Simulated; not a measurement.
# Ga2Zn2K2, r2SCAN: a self-consistent calculation at fixed positions

Program: an electronic-structure code (development build), plane waves with its own PAW datasets. The cell is a known structure type with other elements put in, at an estimated volume. It was generated, and needn't be a real material.

## Input

Lengths are in Å, energies in eV and positions fractional. Keys for the starting density, mixing and convergence are left out.

```yaml
crystal:
  lattice:
    - [2.059867, 3.56779, 0.0]
    - [-2.059867, 3.56779, 0.0]
    - [0.0, 0.0, 10.213715]
  atoms:
    - { symbol: Ga, position: [0.3333, 0.3334, 0.25] }
    - { symbol: Ga, position: [0.6666, 0.6667, 0.75] }
    - { symbol: Zn, position: [0.3333, 0.3334, 0.75] }
    - { symbol: Zn, position: [0.6666, 0.6667, 0.25] }
    - { symbol: K, position: [0.0, 0.0, 0.0] }
    - { symbol: K, position: [0.0, 0.0, 0.5] }
kpoints:
  mp_grid: { grid: [5, 5, 2], shift: [0.0, 0.0, 0.0] }
magnetization:
  spin_polarized: false
scf:
  occupations: { method: gaussian, width: 0.0144 }
  lower_state_search: "off"
hamiltonian:
  pseudopotentials: { kind: paw }
  xc: r2scan
basis:
  ecutwfc: 500
```

## Result

- Free energy: -17316.3718 eV per cell, -2886.0620 eV per atom (its zero depends on the PAW datasets)
- Energy extrapolated to zero smearing: -17316.3709 eV per cell
- Valence electrons: 68
- k-points at the start of the run: 18
- Spin: not polarised

Electrons near each atom are the smooth valence density's integral over a sphere (radii in Å: Ga 1.40, Zn 1.40, K 1.40). The spheres may overlap, only waves up to 11 Å⁻¹ are summed, and the values aren't ionic charges.

| Atom | Electrons |
|---|---|
| Ga 1 | 12.12 |
| Ga 2 | 12.12 |
| Zn 3 | 11.43 |
| Zn 4 | 11.43 |
| K 5 | 7.86 |
| K 6 | 7.86 |

Long-wave Fourier components of the smooth valence density, as its integral over the cell times exp(-iG·r), in electrons:

| h k l | d, Å | Re | Im |
|---|---|---|---|
| 0 0 2 | 5.107 | -29.6 | 0.00 |
| 0 1 0 | 3.568 | -7.46 | 0.01 |
| 1 0 0 | 3.568 | -7.46 | -0.01 |
| 1 1 0 | 3.568 | -7.45 | 0.00 |
| 0 1 1 | 3.368 | -1.16 | 0.00 |
| 0 1 -1 | 3.368 | 1.16 | 0.00 |
| 1 0 1 | 3.368 | -1.16 | 0.00 |
| 1 0 -1 | 3.368 | 1.16 | 0.00 |
| 1 1 1 | 3.368 | 1.17 | 0.00 |
| 1 1 -1 | 3.368 | -1.17 | 0.00 |
| 0 1 2 | 2.925 | 27.1 | -0.01 |
| 0 1 -2 | 2.925 | 27.1 | -0.01 |
| 1 0 2 | 2.925 | 27.1 | 0.01 |
| 1 0 -2 | 2.925 | 27.1 | 0.01 |

This state isn't known to be the ground state.
